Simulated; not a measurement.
# Rb4Cl11SPb2, r2SCAN: a self-consistent calculation at fixed positions

Program: an electronic-structure code (development build), plane waves with its own PAW datasets. The cell is a crystal's, with a point defect. It was generated, and needn't be a real material.

## Input

Lengths are in Å, energies in eV and positions fractional. Keys for the starting density, mixing and convergence are left out.

```yaml
crystal:
  lattice:
    - [-10.207313, 5.125087, 5.061617]
    - [5.125062, -0.013756, 5.118183]
    - [5.089043, 5.073597, 0.022263]
  atoms:
    - { symbol: Rb, position: [0.103305, 0.392832, 0.336871] }
    - { symbol: Rb, position: [0.613042, 0.888858, 0.860468] }
    - { symbol: Rb, position: [0.378448, 0.100471, 0.124632] }
    - { symbol: Rb, position: [0.883849, 0.609631, 0.634243] }
    - { symbol: Cl, position: [0.371845, 0.622916, 0.618922] }
    - { symbol: Cl, position: [0.885435, 0.128243, 0.119569] }
    - { symbol: Cl, position: [0.12566, 0.874094, 0.369342] }
    - { symbol: Cl, position: [0.609472, 0.375757, 0.872536] }
    - { symbol: Cl, position: [0.112823, 0.8704, 0.880659] }
    - { symbol: Cl, position: [0.624232, 0.379392, 0.391794] }
    - { symbol: Cl, position: [0.383557, 0.620705, 0.140659] }
    - { symbol: Cl, position: [0.883715, 0.126193, 0.645683] }
    - { symbol: S, position: [0.119101, 0.370426, 0.868728] }
    - { symbol: Cl, position: [0.629222, 0.863874, 0.389129] }
    - { symbol: Cl, position: [0.388166, 0.118569, 0.644802] }
    - { symbol: Cl, position: [0.870113, 0.631035, 0.114152] }
    - { symbol: Pb, position: [0.998909, 0.991824, 0.992994] }
    - { symbol: Pb, position: [0.501467, 0.4994, 0.500291] }
kpoints:
  mp_grid: { grid: [2, 3, 3], shift: [0.5, 0.0, 0.5] }
magnetization:
  spin_polarized: false
scf:
  occupations: { method: fermi_dirac }
  lower_state_search: "off"
hamiltonian:
  pseudopotentials: { kind: paw }
  xc: r2scan
basis:
  ecutwfc: 500
```

## Result

- Free energy: -49802.5538 eV per cell, -2766.8085 eV per atom (its zero depends on the PAW datasets)
- Energy extrapolated to zero smearing: -49802.4447 eV per cell
- Valence electrons: 147
- k-points at the start of the run: 9
- Spin: not polarised

Electrons near each atom are the smooth valence density's integral over a sphere (radii in Å: Rb 1.40, Cl 1.28, S 1.32, Pb 1.40). The spheres may overlap, only waves up to 11 Å⁻¹ are summed, and the values aren't ionic charges.

| Atom | Electrons |
|---|---|
| Rb 1 | 7.44 |
| Rb 2 | 7.44 |
| Rb 3 | 7.44 |
| Rb 4 | 7.44 |
| Cl 5 | 6.20 |
| Cl 6 | 6.23 |
| Cl 7 | 6.20 |
| Cl 8 | 6.24 |
| Cl 9 | 6.28 |
| Cl 10 | 6.25 |
| Cl 11 | 6.23 |
| Cl 12 | 6.29 |
| S 13 | 5.06 |
| Cl 14 | 6.22 |
| Cl 15 | 6.22 |
| Cl 16 | 6.22 |
| Pb 17 | 12.17 |
| Pb 18 | 12.07 |

Long-wave Fourier components of the smooth valence density, as its integral over the cell times exp(-iG·r), in electrons:

| h k l | d, Å | Re | Im |
|---|---|---|---|
| 1 0 0 | 11.772 | -0.18 | 1.37 |
| 0 1 0 | 6.163 | 0.46 | 2.24 |
| 1 -1 -1 | 6.157 | -0.69 | -1.61 |
| 0 0 1 | 6.125 | 0.70 | 1.15 |
| 1 -1 0 | 5.912 | 19.8 | -1.75 |
| 0 1 1 | 5.891 | 26.4 | 1.94 |
| 2 0 0 | 5.886 | 31.3 | 1.25 |
| 1 0 -1 | 5.857 | 26.2 | 0.65 |
| 2 -1 -1 | 5.105 | 16.9 | -1.27 |
| 1 1 0 | 5.098 | 18.5 | -0.75 |
| 1 0 1 | 5.090 | 17.1 | -2.21 |
| 2 -1 0 | 4.697 | -1.11 | 2.06 |
| 1 1 1 | 4.678 | -2.46 | 1.24 |
| 2 0 -1 | 4.659 | 2.72 | -0.01 |

This state isn't known to be the ground state.
